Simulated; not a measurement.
# Ag2Se4Al2, HSE06: a self-consistent calculation at fixed positions

Program: an electronic-structure code (development build), plane waves with its own PAW datasets. The cell matches entry 1509160 of the Crystallography Open Database, at 1.000 times its volume per atom.

## Input

Lengths are in Å, energies in eV and positions fractional. Keys for the starting density, mixing and convergence are left out.

```yaml
crystal:
  lattice:
    - [0.0, 5.956748, 0.0]
    - [5.956748, 0.0, 0.0]
    - [2.978374, 2.978374, -5.375675]
  atoms:
    - { symbol: Ag, position: [0.0, 0.0, 0.0] }
    - { symbol: Ag, position: [0.75, 0.25, 0.5] }
    - { symbol: Se, position: [0.375, 0.395, 0.75] }
    - { symbol: Se, position: [0.605, 0.125, 0.25] }
    - { symbol: Se, position: [0.875, 0.855, 0.75] }
    - { symbol: Se, position: [0.145, 0.625, 0.25] }
    - { symbol: Al, position: [0.5, 0.5, 0.0] }
    - { symbol: Al, position: [0.25, 0.75, 0.5] }
kpoints:
  mp_grid: { grid: [2, 2, 2], shift: [0, 0, 0] }
magnetization:
  spin_polarized: false
scf:
  occupations: { method: fermi_dirac }
hamiltonian:
  pseudopotentials: { kind: paw }
  xc: hse06
basis:
  ecutwfc: 420
```

## Result

The hybrid ran on the mesh above. Its free energy and density were then corrected to a 4×4×4 mesh, by adding the change that a PBE run showed between the two meshes.

- Free energy: -38151.2247 eV per cell, -4768.9031 eV per atom (its zero depends on the PAW datasets)
- Valence electrons: 108
- k-points at the start of the run: 4
- Spin: not polarised

Electrons near each atom are the smooth valence density's integral over a sphere (radii in Å: Ag 1.40, Se 1.40, Al 1.40). The spheres may overlap, only waves up to 11 Å⁻¹ are summed, and the values aren't ionic charges.

| Atom | Electrons |
|---|---|
| Ag 1 | 18.18 |
| Ag 2 | 18.18 |
| Se 3 | 15.19 |
| Se 4 | 15.19 |
| Se 5 | 15.19 |
| Se 6 | 15.19 |
| Al 7 | 2.16 |
| Al 8 | 2.16 |

Long-wave Fourier components of the smooth valence density, as its integral over the cell times exp(-iG·r), in electrons:

| h k l | d, Å | Re | Im |
|---|---|---|---|
| 0 1 0 | 5.210 | 12.3 | -12.3 |
| 1 0 0 | 5.210 | 12.3 | 12.3 |
| 0 1 1 | 5.210 | 12.3 | 12.3 |
| 1 0 1 | 5.210 | 12.3 | -12.3 |
| 1 1 0 | 3.316 | 28.3 | 46.0 |
| 1 -1 1 | 3.316 | 28.3 | 46.0 |
| 1 -1 -1 | 3.316 | 28.3 | -46.0 |
| 1 1 2 | 3.316 | 28.3 | -46.0 |
| 0 1 2 | 3.071 | 14.4 | -14.4 |
| 0 1 -1 | 3.071 | 14.4 | 14.4 |
| 1 0 2 | 3.071 | 14.4 | 14.4 |
| 1 0 -1 | 3.071 | 14.4 | -14.4 |
| 0 2 1 | 2.978 | -16.6 | 0.00 |
| 2 0 1 | 2.978 | -16.6 | 0.00 |

This state isn't known to be the ground state.
